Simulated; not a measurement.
# Tl2S4In2, PBE: a self-consistent calculation at fixed positions

Program: an electronic-structure code (development build), plane waves with its own PAW datasets. The cell matches entry 1539469 of the Crystallography Open Database, at 1.016 times its volume per atom.

## Input

Lengths are in Å, energies in eV and positions fractional. Keys for the starting density, mixing and convergence are left out.

```yaml
crystal:
  lattice:
    - [3.829558, 0.0, 0.0]
    - [-1.914779, 3.316498, 0.0]
    - [0.0, 0.0, 14.986538]
  atoms:
    - { symbol: Tl, position: [0.3333, 0.6667, 0.5] }
    - { symbol: S, position: [0.0, 0.0, 0.333] }
    - { symbol: S, position: [0.0, 0.0, 0.667] }
    - { symbol: S, position: [0.3333, 0.6667, 0.167] }
    - { symbol: S, position: [0.3334, 0.6667, 0.833] }
    - { symbol: Tl, position: [0.0, 0.0, 0.0] }
    - { symbol: In, position: [0.6667, 0.3333, 0.25] }
    - { symbol: In, position: [0.6666, 0.3333, 0.75] }
kpoints:
  mp_grid: { grid: [5, 5, 2], shift: [0.0, 0.0, 0.0] }
magnetization:
  spin_polarized: false
scf:
  occupations: { method: fermi_dirac }
  lower_state_search: "off"
hamiltonian:
  pseudopotentials: { kind: paw }
  xc: pbe
basis:
  ecutwfc: 420
```

## Result

- Free energy: -37695.4835 eV per cell, -4711.9354 eV per atom (its zero depends on the PAW datasets)
- Energy extrapolated to zero smearing: -37695.4824 eV per cell
- Valence electrons: 76
- k-points at the start of the run: 26
- Spin: not polarised

Electrons near each atom are the smooth valence density's integral over a sphere (radii in Å: Tl 1.40, S 1.32, In 1.40). The spheres may overlap, only waves up to 11 Å⁻¹ are summed, and the values aren't ionic charges.

| Atom | Electrons |
|---|---|
| Tl 1 | 11.13 |
| S 2 | 5.40 |
| S 3 | 5.40 |
| S 4 | 5.40 |
| S 5 | 5.40 |
| Tl 6 | 11.14 |
| In 7 | 11.59 |
| In 8 | 11.59 |

Long-wave Fourier components of the smooth valence density, as the integral over the cell of the density times exp(-iG·r), in electrons:

| h k l | d, Å | Re | Im |
|---|---|---|---|
| 0 0 2 | 7.493 | -11.0 | 0.00 |
| 0 0 4 | 3.747 | 27.3 | 0.00 |
| 0 1 0 | 3.317 | -1.18 | -2.05 |
| 1 0 0 | 3.317 | -1.18 | 2.05 |
| 1 -1 0 | 3.317 | -1.19 | -2.05 |
| 0 1 1 | 3.238 | 6.64 | -3.84 |
| 0 1 -1 | 3.238 | 6.64 | -3.84 |
| 1 0 1 | 3.238 | 6.64 | 3.83 |
| 1 0 -1 | 3.238 | 6.64 | 3.84 |
| 1 -1 1 | 3.238 | 6.65 | -3.83 |
| 1 -1 -1 | 3.238 | 6.64 | -3.84 |
| 0 1 2 | 3.033 | 9.75 | 16.9 |
| 0 1 -2 | 3.033 | 9.75 | 16.9 |
| 1 0 2 | 3.033 | 9.75 | -16.9 |

This state isn't known to be the ground state.
